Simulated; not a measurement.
# FeHF2, a composed functional: a self-consistent calculation at fixed positions

Program: an electronic-structure code (development build), plane waves with its own PAW datasets. The cell is a known structure type with other elements put in, at an estimated volume. It was generated, and needn't be a real material.

## Input

Lengths are in Å, energies in eV and positions fractional. Keys for the starting density, mixing and convergence are left out.

```yaml
crystal:
  lattice:
    - [1.093887, -3.002971, 0.0]
    - [0.0, 1.700713, -2.705919]
    - [3.574997, 3.002971, 0.0]
  atoms:
    - { symbol: Fe, position: [0.0, 0.0, 0.0] }
    - { symbol: H, position: [0.5, 0.5, 0.5] }
    - { symbol: F, position: [0.41, 0.59, 0.23] }
    - { symbol: F, position: [0.59, 0.41, 0.77] }
kpoints:
  mp_grid: { grid: [7, 7, 4], shift: [0.5, 0.5, 0.5] }
magnetization:
  spin_polarized: false
scf:
  occupations: { method: fermi_dirac, width: 0.0568 }
  lower_state_search: "off"
hamiltonian:
  pseudopotentials: { kind: paw }
  xc: { exchange: { pbe: 0.75, rpw86: 0.25 }, correlation: pbesol }
basis:
  ecutwfc: 420
```

## Result

- Free energy: -6127.0774 eV per cell, -1531.7693 eV per atom (its zero depends on the PAW datasets)
- Energy extrapolated to zero smearing: -6127.0501 eV per cell
- Valence electrons: 31
- k-points at the start of the run: 56
- Spin: not polarised

Electrons near each atom are the smooth valence density's integral over a sphere (radii in Å: Fe 1.40, H 0.66, F 0.96). The spheres may overlap, only waves up to 11 Å⁻¹ are summed, and the values aren't ionic charges.

| Atom | Electrons |
|---|---|
| Fe 1 | 15.69 |
| H 2 | 0.85 |
| F 3 | 6.79 |
| F 4 | 6.79 |

Long-wave Fourier components of the smooth valence density, as its integral over the cell times exp(-iG·r), in electrons:

| h k l | d, Å | Re | Im |
|---|---|---|---|
| 0 0 1 | 4.289 | 14.2 | 0.00 |
| 0 1 0 | 2.706 | 1.86 | 0.00 |
| 1 0 0 | 2.706 | 1.86 | 0.00 |
| 1 -1 -1 | 2.706 | 1.86 | 0.00 |
| 0 1 1 | 2.542 | 15.0 | 0.00 |
| 1 0 -1 | 2.542 | 15.0 | 0.00 |
| 1 -1 0 | 2.542 | 15.0 | 0.00 |
| 0 0 2 | 2.144 | 1.09 | 0.00 |
| 0 1 -1 | 2.098 | 3.97 | 0.00 |
| 1 0 1 | 2.098 | 3.97 | 0.00 |
| 1 -1 -2 | 2.098 | 3.97 | 0.00 |
| 1 0 -2 | 1.885 | 14.8 | 0.00 |
| 0 1 2 | 1.885 | 14.8 | 0.00 |
| 1 -1 1 | 1.885 | 14.8 | 0.00 |

This state isn't known to be the ground state.
